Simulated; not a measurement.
# Hg3SbS2O8, a composed functional: a self-consistent calculation at fixed positions

Program: an electronic-structure code (development build), plane waves with its own PAW datasets. The cell is a crystal's, with a point defect. It was generated, and needn't be a real material.

## Input

Lengths are in Å, energies in eV and positions fractional. Keys for the starting density, mixing and convergence are left out.

```yaml
crystal:
  lattice:
    - [6.111802, 0.03225, 0.090501]
    - [0.022755, 4.464785, -0.039518]
    - [-0.120285, -0.075828, 8.28362]
  atoms:
    - { symbol: Hg, position: [0.201374, 0.051683, 0.982465] }
    - { symbol: Sb, position: [0.811279, 0.045792, 0.503433] }
    - { symbol: Hg, position: [0.7844, 0.957383, 0.025167] }
    - { symbol: Hg, position: [0.193915, 0.958935, 0.47989] }
    - { symbol: S, position: [0.506561, 0.588501, 0.248429] }
    - { symbol: S, position: [0.500847, 0.430583, 0.736847] }
    - { symbol: O, position: [0.680929, 0.394106, 0.243555] }
    - { symbol: O, position: [0.304331, 0.368296, 0.230647] }
    - { symbol: O, position: [0.324391, 0.590522, 0.737446] }
    - { symbol: O, position: [0.698582, 0.60326, 0.755267] }
    - { symbol: O, position: [0.50644, 0.77455, 0.107183] }
    - { symbol: O, position: [0.494373, 0.787315, 0.4037] }
    - { symbol: O, position: [0.485509, 0.243244, 0.901604] }
    - { symbol: O, position: [0.505923, 0.237558, 0.616736] }
kpoints:
  mp_grid: { grid: [3, 4, 2], shift: [0.0, 0.5, 0.5] }
magnetization:
  spin_polarized: false
scf:
  occupations: { method: fermi_dirac }
  lower_state_search: "off"
hamiltonian:
  pseudopotentials: { kind: paw }
  xc: { exchange: { rpw86: 0.73, b88: 0.27 }, correlation: vwn5 }
total_charge: -1
basis:
  ecutwfc: 420
```

## Result

- Free energy: -54998.6044 eV per cell, -3928.4717 eV per atom (its zero depends on the PAW datasets)
- Energy extrapolated to zero smearing: -54998.5340 eV per cell
- Valence electrons: 136
- k-points at the start of the run: 12
- Spin: not polarised

Electrons near each atom are the smooth valence density's integral over a sphere (radii in Å: Hg 1.40, Sb 1.40, S 1.32, O 0.95). The spheres may overlap, only waves up to 11 Å⁻¹ are summed, and the values aren't ionic charges.

| Atom | Electrons |
|---|---|
| Hg 1 | 18.65 |
| Sb 2 | 13.24 |
| Hg 3 | 18.69 |
| Hg 4 | 18.89 |
| S 5 | 10.14 |
| S 6 | 11.96 |
| O 7 | 6.14 |
| O 8 | 5.81 |
| O 9 | 6.30 |
| O 10 | 6.01 |
| O 11 | 6.11 |
| O 12 | 5.96 |
| O 13 | 5.91 |
| O 14 | 6.33 |

Long-wave Fourier components of the smooth valence density, as its integral over the cell times exp(-iG·r), in electrons:

| h k l | d, Å | Re | Im |
|---|---|---|---|
| 0 0 1 | 8.284 | 5.08 | -2.55 |
| 1 0 0 | 6.112 | -20.0 | -4.19 |
| 1 0 1 | 4.919 | 0.04 | 3.44 |
| 1 0 -1 | 4.917 | -3.67 | 5.57 |
| 0 1 0 | 4.464 | 36.1 | -1.05 |
| 0 0 2 | 4.142 | 33.0 | -1.28 |
| 0 1 -1 | 3.960 | -1.19 | 1.53 |
| 0 1 1 | 3.900 | 7.28 | -6.83 |
| 1 1 0 | 3.623 | 20.9 | -3.94 |
| 1 -1 0 | 3.587 | 27.6 | -3.81 |
| 1 0 2 | 3.429 | 33.3 | -1.22 |
| 1 0 -2 | 3.428 | 13.6 | -6.76 |
| 1 1 -1 | 3.337 | -7.61 | 3.24 |
| 1 -1 1 | 3.310 | 23.8 | 4.85 |

This state isn't known to be the ground state.
